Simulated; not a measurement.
# Ag3Ca3As3, LDA: a self-consistent calculation at fixed positions

Program: an electronic-structure code (development build), plane waves with its own PAW datasets. The cell is a slab in vacuum. It was generated, and needn't be a real material.

## Input

Lengths are in Å, energies in eV and positions fractional. Keys for the starting density, mixing and convergence are left out.

```yaml
crystal:
  lattice:
    - [7.174195, 0.0, 0.0]
    - [3.607938, 6.119752, 0.0]
    - [0.0, 0.0, 19.71147269]
  atoms:
    - { symbol: Ag, position: [0.227136, 0.015129, 0.44447793] }
    - { symbol: Ag, position: [0.988081, 0.738289, 0.43936202] }
    - { symbol: Ag, position: [0.745023, 0.241519, 0.44375789] }
    - { symbol: Ca, position: [0.567675, 0.995295, 0.55684284] }
    - { symbol: Ca, position: [0.960834, 0.477655, 0.55644744] }
    - { symbol: Ca, position: [0.328405, 0.63979, 0.56877905] }
    - { symbol: As, position: [0.630922, 0.6511, 0.43122095] }
    - { symbol: As, position: [0.309131, 0.299355, 0.44917278] }
    - { symbol: As, position: [0.971085, 0.043391, 0.54535475] }
kpoints:
  mp_grid: { grid: [3, 3, 1], shift: [0.0, 0.0, 0.0] }
magnetization:
  spin_polarized: false
scf:
  occupations: { method: fermi_dirac }
  lower_state_search: "off"
hamiltonian:
  pseudopotentials: { kind: paw }
  xc: lda
efield:
  axis: 3
  dipole_correction: true
basis:
  ecutwfc: 420
```

## Result

- Free energy: -42011.9119 eV per cell, -4667.9902 eV per atom (its zero depends on the PAW datasets)
- Energy extrapolated to zero smearing: -42011.8453 eV per cell
- Valence electrons: 132
- k-points at the start of the run: 5
- Spin: not polarised

Electrons near each atom are the smooth valence density's integral over a sphere (radii in Å: Ag 1.40, Ca 1.40, As 1.40). The spheres may overlap, only waves up to 11 Å⁻¹ are summed, and the values aren't ionic charges.

| Atom | Electrons |
|---|---|
| Ag 1 | 18.13 |
| Ag 2 | 17.92 |
| Ag 3 | 18.03 |
| Ca 4 | 8.42 |
| Ca 5 | 8.44 |
| Ca 6 | 8.41 |
| As 7 | 13.81 |
| As 8 | 14.00 |
| As 9 | 14.08 |

Long-wave Fourier components of the smooth valence density, as its integral over the cell times exp(-iG·r), in electrons:

| h k l | d, Å | Re | Im |
|---|---|---|---|
| 0 0 1 | 19.712 | -122 | -15.8 |
| 0 0 2 | 9.856 | 94.1 | 28.9 |
| 0 0 3 | 6.571 | -55.6 | -36.7 |
| 1 1 0 | 6.199 | 8.40 | -2.97 |
| 1 0 0 | 6.180 | 14.8 | -0.61 |
| 0 1 0 | 6.120 | 12.5 | -1.72 |
| 1 1 1 | 5.913 | -10.1 | 3.70 |
| 1 1 -1 | 5.913 | -5.61 | 1.37 |
| 1 0 1 | 5.897 | -13.0 | 1.63 |
| 1 0 -1 | 5.897 | -15.4 | -0.04 |
| 0 1 1 | 5.845 | -13.1 | 3.10 |
| 0 1 -1 | 5.845 | -11.4 | 1.93 |
| 1 1 2 | 5.247 | 10.2 | -3.44 |
| 1 1 -2 | 5.247 | 2.60 | 0.72 |

This state isn't known to be the ground state.
